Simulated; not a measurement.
# K4O4, RPBE: a self-consistent calculation at fixed positions

Program: an electronic-structure code (development build), plane waves with its own PAW datasets. The cell is strained, with displaced atoms. It was generated, and needn't be a real material.

## Input

Lengths are in Å, energies in eV and positions fractional. Keys for the starting density, mixing and convergence are left out.

```yaml
crystal:
  lattice:
    - [3.309588, 3.451616, 0.000217]
    - [3.316309, -3.458083, 0.018802]
    - [-0.018293, 0.0172, -6.37485]
  atoms:
    - { symbol: K, position: [0.404832, 0.088004, 0.733973] }
    - { symbol: K, position: [0.109105, 0.394644, 0.251186] }
    - { symbol: K, position: [0.576994, 0.923928, 0.240234] }
    - { symbol: K, position: [0.912032, 0.622863, 0.736055] }
    - { symbol: O, position: [0.109103, 0.923393, 0.053084] }
    - { symbol: O, position: [0.434222, 0.606346, 0.583733] }
    - { symbol: O, position: [0.92977, 0.066109, 0.933637] }
    - { symbol: O, position: [0.584718, 0.391079, 0.455664] }
kpoints:
  mp_grid: { grid: [4, 4, 3], shift: [0.5, 0.0, 0.0] }
magnetization:
  spin_polarized: false
scf:
  occupations: { method: cold, width: 0.0102 }
  lower_state_search: "off"
hamiltonian:
  pseudopotentials: { kind: paw }
  xc: rpbe
basis:
  ecutwfc: 420
```

## Result

- Free energy: -8442.4073 eV per cell, -1055.3009 eV per atom (its zero depends on the PAW datasets)
- Energy extrapolated to zero smearing: -8442.4073 eV per cell
- Valence electrons: 60
- k-points at the start of the run: 24
- Spin: not polarised

Electrons near each atom are the smooth valence density's integral over a sphere (radii in Å: K 1.40, O 0.95). The spheres may overlap, only waves up to 11 Å⁻¹ are summed, and the values aren't ionic charges.

| Atom | Electrons |
|---|---|
| K 1 | 7.98 |
| K 2 | 7.92 |
| K 3 | 7.92 |
| K 4 | 7.97 |
| O 5 | 5.86 |
| O 6 | 5.64 |
| O 7 | 5.86 |
| O 8 | 5.65 |

Long-wave Fourier components of the smooth valence density, as the integral over the cell of the density times exp(-iG·r), in electrons:

| h k l | d, Å | Re | Im |
|---|---|---|---|
| 0 0 1 | 6.375 | -0.83 | 1.77 |
| 0 1 0 | 4.787 | 2.92 | 0.39 |
| 1 0 0 | 4.778 | -1.16 | -1.97 |
| 0 1 -1 | 3.842 | 19.0 | 1.16 |
| 1 0 -1 | 3.824 | 17.0 | -1.79 |
| 1 0 1 | 3.822 | 14.9 | -1.24 |
| 0 1 1 | 3.813 | 13.2 | 0.58 |
| 1 -1 0 | 3.455 | 0.45 | -1.55 |
| 1 1 0 | 3.313 | -3.44 | -0.20 |
| 0 0 2 | 3.187 | -8.44 | -3.57 |
| 1 -1 1 | 3.044 | 13.9 | 2.97 |
| 1 -1 -1 | 3.031 | -11.5 | -0.97 |
| 1 1 -1 | 2.946 | 1.23 | -1.93 |
| 1 1 1 | 2.933 | 0.58 | 0.94 |

This state isn't known to be the ground state.
